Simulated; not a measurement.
# NdTaBa2O6, PBE +U: a self-consistent calculation at fixed positions

Program: an electronic-structure code (development build), plane waves with its own PAW datasets. The cell is a known structure type with other elements put in, at an estimated volume. It was generated, and needn't be a real material.

## Input

Lengths are in Å, energies in eV and positions fractional. Keys for the starting density, mixing and convergence are left out.

```yaml
crystal:
  lattice:
    - [0.0, 4.31641229, 4.31641229]
    - [4.31641229, 0.0, 4.31641229]
    - [4.31641229, 4.31641229, 0.0]
  atoms:
    - { symbol: Nd, position: [0.0, 0.0, 0.0], spin: 3.0 }
    - { symbol: Ta, position: [0.5, 0.5, 0.5] }
    - { symbol: Ba, position: [0.25, 0.25, 0.25] }
    - { symbol: Ba, position: [0.75, 0.75, 0.75] }
    - { symbol: O, position: [0.730515515, 0.269484485, 0.269484485] }
    - { symbol: O, position: [0.269484485, 0.730515515, 0.730515515] }
    - { symbol: O, position: [0.269484485, 0.730515515, 0.269484485] }
    - { symbol: O, position: [0.730515515, 0.269484485, 0.730515515] }
    - { symbol: O, position: [0.269484485, 0.269484485, 0.730515515] }
    - { symbol: O, position: [0.730515515, 0.730515515, 0.269484485] }
kpoints:
  mp_grid: { grid: [4, 4, 4], shift: [0.0, 0.0, 0.0] }
magnetization:
  spin_polarized: true
scf:
  occupations: { method: fermi_dirac, width: 0.0431 }
hamiltonian:
  pseudopotentials: { kind: paw }
  xc: pbe
  hubbard:
    projectors: all-electron-ortho-atomic
    sites: [{ species: Nd, l: f, u_eff: 3.03 }]
basis:
  ecutwfc: 420
```

## Result

- Free energy: -32582.4206 eV per cell, -3258.2421 eV per atom (its zero depends on the PAW datasets)
- Energy extrapolated to zero smearing: -32582.4206 eV per cell
- Valence electrons: 83
- k-points at the start of the run: 8
- Spin: collinear
- Total spin moment of the cell: about 3.0 μB

Electrons near each atom are the smooth valence density's integral over a sphere (radii in Å: Nd 1.40, Ta 1.40, Ba 1.40, O 0.95). The spheres may overlap, only waves up to 11 Å⁻¹ are summed, and the values aren't ionic charges. The spin moments are the program's own, from other spheres that don't overlap.

| Atom | Electrons | Spin moment, μB |
|---|---|---|
| Nd 1 | 11.68 | 2.87 |
| Ta 2 | 11.92 | 0.00 |
| Ba 3 | 7.33 | 0.00 |
| Ba 4 | 7.33 | 0.00 |
| O 5 | 5.71 | -0.01 |
| O 6 | 5.71 | -0.01 |
| O 7 | 5.71 | -0.01 |
| O 8 | 5.71 | -0.01 |
| O 9 | 5.71 | -0.01 |
| O 10 | 5.71 | -0.01 |

Eigenvalues of the Hubbard occupation matrices (spin up; spin down):

- Nd 1 4f: 0.00 0.04 0.04 0.04 1.00 1.00 1.00; 0.00 0.01 0.01 0.01 0.03 0.03 0.03

Long-wave Fourier components of the smooth valence density, as its integral over the cell times exp(-iG·r), in electrons:

| h k l | d, Å | Re | Im |
|---|---|---|---|
| 0 0 1 | 4.984 | -3.49 | 0.00 |
| 0 1 0 | 4.984 | -3.49 | 0.00 |
| 1 0 0 | 4.984 | -3.49 | 0.00 |
| 1 1 1 | 4.984 | -3.49 | 0.00 |
| 0 1 1 | 4.316 | 17.9 | 0.00 |
| 1 0 1 | 4.316 | 17.9 | 0.00 |
| 1 1 0 | 4.316 | 17.9 | 0.00 |
| 0 1 -1 | 3.052 | 11.6 | 0.00 |
| 1 0 -1 | 3.052 | 11.6 | 0.00 |
| 1 1 2 | 3.052 | 11.6 | 0.00 |
| 1 -1 0 | 3.052 | 11.6 | 0.00 |
| 1 2 1 | 3.052 | 11.6 | 0.00 |
| 2 1 1 | 3.052 | 11.6 | 0.00 |
| 0 1 2 | 2.603 | 0.99 | 0.00 |

This state isn't known to be the ground state. An open f shell has many self-consistent states, and a run often ends in a higher one.
